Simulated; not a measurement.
# Ca4Si4Mg4, r2SCAN: a self-consistent calculation at fixed positions

Program: an electronic-structure code (development build), plane waves with its own PAW datasets. The cell is a slab in vacuum. It was generated, and needn't be a real material.

## Input

Lengths are in Å, energies in eV and positions fractional. Keys for the starting density, mixing and convergence are left out.

```yaml
crystal:
  lattice:
    - [7.623036, 0.0, 0.0]
    - [0.660867, -8.11086, 0.0]
    - [0.0, 0.0, 19.44766272]
  atoms:
    - { symbol: Ca, position: [0.032764, 0.689499, 0.55835202] }
    - { symbol: Ca, position: [0.475754, 0.177516, 0.43795282] }
    - { symbol: Ca, position: [0.526606, 0.83033, 0.56292948] }
    - { symbol: Ca, position: [0.982335, 0.315769, 0.43803935] }
    - { symbol: Si, position: [0.272596, 0.39407, 0.55459019] }
    - { symbol: Si, position: [0.233546, 0.886341, 0.43987629] }
    - { symbol: Si, position: [0.775637, 0.134179, 0.55746759] }
    - { symbol: Si, position: [0.733532, 0.617782, 0.43947202] }
    - { symbol: Mg, position: [0.156897, 0.074846, 0.55851444] }
    - { symbol: Mg, position: [0.360904, 0.560546, 0.43707052] }
    - { symbol: Mg, position: [0.668981, 0.446653, 0.55997761] }
    - { symbol: Mg, position: [0.852536, 0.940685, 0.43811736] }
kpoints:
  mp_grid: { grid: [3, 3, 1], shift: [0.0, 0.0, 0.0] }
magnetization:
  spin_polarized: false
scf:
  occupations: { method: cold, width: 0.053 }
  lower_state_search: "off"
hamiltonian:
  pseudopotentials: { kind: paw }
  xc: r2scan
efield:
  axis: 3
  dipole_correction: true
basis:
  ecutwfc: 500
```

## Result

- Free energy: -17544.9942 eV per cell, -1462.0828 eV per atom (its zero depends on the PAW datasets)
- Energy extrapolated to zero smearing: -17544.9939 eV per cell
- Valence electrons: 96
- k-points at the start of the run: 5
- Spin: not polarised

Electrons near each atom are the smooth valence density's integral over a sphere (radii in Å: Ca 1.40, Si 1.40, Mg 1.40). The spheres may overlap, only waves up to 11 Å⁻¹ are summed, and the values aren't ionic charges.

| Atom | Electrons |
|---|---|
| Ca 1 | 8.36 |
| Ca 2 | 8.35 |
| Ca 3 | 8.33 |
| Ca 4 | 8.36 |
| Si 5 | 3.03 |
| Si 6 | 3.02 |
| Si 7 | 3.04 |
| Si 8 | 3.01 |
| Mg 9 | 8.84 |
| Mg 10 | 8.84 |
| Mg 11 | 8.86 |
| Mg 12 | 8.82 |

Long-wave Fourier components of the smooth valence density, as its integral over the cell times exp(-iG·r), in electrons:

| h k l | d, Å | Re | Im |
|---|---|---|---|
| 0 0 1 | 19.448 | -87.6 | -0.72 |
| 0 0 2 | 9.724 | 65.1 | 1.08 |
| 0 1 0 | 8.111 | 0.48 | -0.66 |
| 1 0 0 | 7.598 | 0.29 | -0.04 |
| 0 1 1 | 7.486 | -3.38 | 0.65 |
| 0 1 -1 | 7.486 | 2.51 | 0.66 |
| 1 0 1 | 7.077 | -0.63 | 0.21 |
| 1 0 -1 | 7.077 | -0.15 | -0.05 |
| 0 0 3 | 6.483 | -34.9 | -0.88 |
| 0 1 2 | 6.229 | 5.76 | -0.58 |
| 0 1 -2 | 6.229 | -5.12 | -0.65 |
| 1 0 2 | 5.987 | 0.99 | -0.49 |
| 1 0 -2 | 5.987 | 0.27 | 0.10 |
| 1 1 0 | 5.784 | 5.72 | -1.63 |

This state isn't known to be the ground state.
